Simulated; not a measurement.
# Ge2P6, a composed functional: a self-consistent calculation at fixed positions

Program: an electronic-structure code (development build), plane waves with its own PAW datasets. The cell is strained, with displaced atoms. It was generated, and needn't be a real material.

## Input

Lengths are in Å, energies in eV and positions fractional. Keys for the starting density, mixing and convergence are left out.

```yaml
crystal:
  lattice:
    - [3.443726, 1.930954, 3.286683]
    - [-3.545414, 1.930838, 3.395025]
    - [-0.050945, -3.899637, 3.364119]
  atoms:
    - { symbol: Ge, position: [0.271268, 0.293066, 0.258987] }
    - { symbol: Ge, position: [0.733259, 0.744451, 0.732598] }
    - { symbol: P, position: [0.796882, 0.228198, 0.791772] }
    - { symbol: P, position: [0.805101, 0.810514, 0.250225] }
    - { symbol: P, position: [0.24346, 0.793317, 0.755747] }
    - { symbol: P, position: [0.203472, 0.735338, 0.181304] }
    - { symbol: P, position: [0.738967, 0.204883, 0.216153] }
    - { symbol: P, position: [0.232519, 0.176231, 0.744852] }
kpoints:
  mp_grid: { grid: [2, 2, 2], shift: [0, 0, 0] }
magnetization:
  spin_polarized: false
scf:
  occupations: { method: fermi_dirac }
hamiltonian:
  pseudopotentials: { kind: paw }
  xc:
    exchange: pbe
    correlation: pbe
    exx: { coeff: 0.367, omega: 0.177 }
basis:
  ecutwfc: 420
```

## Result

The hybrid ran on the mesh above. Its free energy and density were then corrected to a 4×4×4 mesh, by adding the change that a PBE run showed between the two meshes.

- Free energy: -13128.9958 eV per cell, -1641.1245 eV per atom (its zero depends on the PAW datasets)
- Valence electrons: 58
- k-points at the start of the run: 8
- Spin: not polarised

Electrons near each atom are the smooth valence density's integral over a sphere (radii in Å: Ge 1.40, P 1.39). The spheres may overlap, only waves up to 11 Å⁻¹ are summed, and the values aren't ionic charges.

| Atom | Electrons |
|---|---|
| Ge 1 | 12.98 |
| Ge 2 | 12.86 |
| P 3 | 4.77 |
| P 4 | 5.09 |
| P 5 | 5.04 |
| P 6 | 5.04 |
| P 7 | 4.97 |
| P 8 | 4.97 |

Long-wave Fourier components of the smooth valence density, as its integral over the cell times exp(-iG·r), in electrons:

| h k l | d, Å | Re | Im |
|---|---|---|---|
| 0 1 0 | 5.198 | 1.34 | 0.60 |
| 1 0 0 | 5.079 | 0.62 | -0.12 |
| 0 0 1 | 5.059 | 1.09 | 0.19 |
| 0 1 1 | 3.908 | -16.2 | 2.72 |
| 1 0 1 | 3.807 | -15.2 | -0.39 |
| 1 1 0 | 3.790 | -14.8 | 3.82 |
| 1 -1 0 | 3.493 | 16.4 | 1.67 |
| 0 1 -1 | 3.397 | 16.5 | -3.51 |
| 1 0 -1 | 3.397 | 16.2 | -0.48 |
| 1 1 1 | 3.347 | 13.8 | -0.11 |
| 1 -1 -1 | 2.896 | -4.31 | 0.03 |
| 1 -1 1 | 2.854 | -1.93 | -0.05 |
| 1 1 -1 | 2.794 | -5.49 | 0.71 |
| 0 2 0 | 2.599 | -22.5 | 3.22 |

This state isn't known to be the ground state.
